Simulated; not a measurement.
# SnCoAu, PBE: a self-consistent calculation at fixed positions

Program: an electronic-structure code (development build), plane waves with its own PAW datasets. The cell is a known structure type with other elements put in, then strained and with its atoms displaced. It was generated, and needn't be a real material.

## Input

Lengths are in Å, energies in eV and positions fractional. Keys for the starting density, mixing and convergence are left out.

```yaml
crystal:
  lattice:
    - [-0.032165, 3.010228, 3.03852]
    - [3.020031, -0.022762, 3.029118]
    - [3.010335, 2.991129, -0.013066]
  atoms:
    - { symbol: Sn, position: [0.99951, 0.038236, 0.954071] }
    - { symbol: Co, position: [0.532853, 0.484555, 0.501377] }
    - { symbol: Au, position: [0.189858, 0.235134, 0.289718] }
kpoints:
  mp_grid: { grid: [5, 5, 5], shift: [0.0, 0.0, 0.0] }
magnetization:
  spin_polarized: false
scf:
  occupations: { method: fermi_dirac }
  lower_state_search: "off"
hamiltonian:
  pseudopotentials: { kind: paw }
  xc: pbe
basis:
  ecutwfc: 420
```

## Result

- Free energy: -24297.4813 eV per cell, -8099.1604 eV per atom (its zero depends on the PAW datasets)
- Energy extrapolated to zero smearing: -24297.4134 eV per cell
- Valence electrons: 50
- k-points at the start of the run: 63
- Spin: not polarised

Electrons near each atom are the smooth valence density's integral over a sphere (radii in Å: Sn 1.40, Co 1.39, Au 1.40). The spheres may overlap, only waves up to 11 Å⁻¹ are summed, and the values aren't ionic charges.

| Atom | Electrons |
|---|---|
| Sn 1 | 12.55 |
| Co 2 | 16.60 |
| Au 3 | 18.33 |

Long-wave Fourier components of the smooth valence density, as its integral over the cell times exp(-iG·r), in electrons:

| h k l | d, Å | Re | Im |
|---|---|---|---|
| 1 0 0 | 3.520 | 0.81 | -9.43 |
| 0 1 0 | 3.505 | -3.32 | -16.6 |
| 0 0 1 | 3.490 | -8.03 | -9.98 |
| 1 1 1 | 3.470 | -7.18 | 14.8 |
| 1 1 0 | 3.040 | 10.1 | -8.72 |
| 0 1 1 | 3.031 | 9.16 | 3.37 |
| 1 0 1 | 3.012 | 8.50 | -1.88 |
| 1 0 -1 | 2.155 | 21.9 | 1.02 |
| 1 -1 0 | 2.151 | 22.9 | 0.54 |
| 0 1 -1 | 2.141 | 22.3 | 0.85 |
| 1 2 1 | 2.139 | 23.1 | 1.13 |
| 2 1 1 | 2.138 | 21.7 | 1.47 |
| 1 1 2 | 2.122 | 22.9 | 0.37 |
| 1 -1 -1 | 1.838 | -6.97 | 7.51 |

This state isn't known to be the ground state.
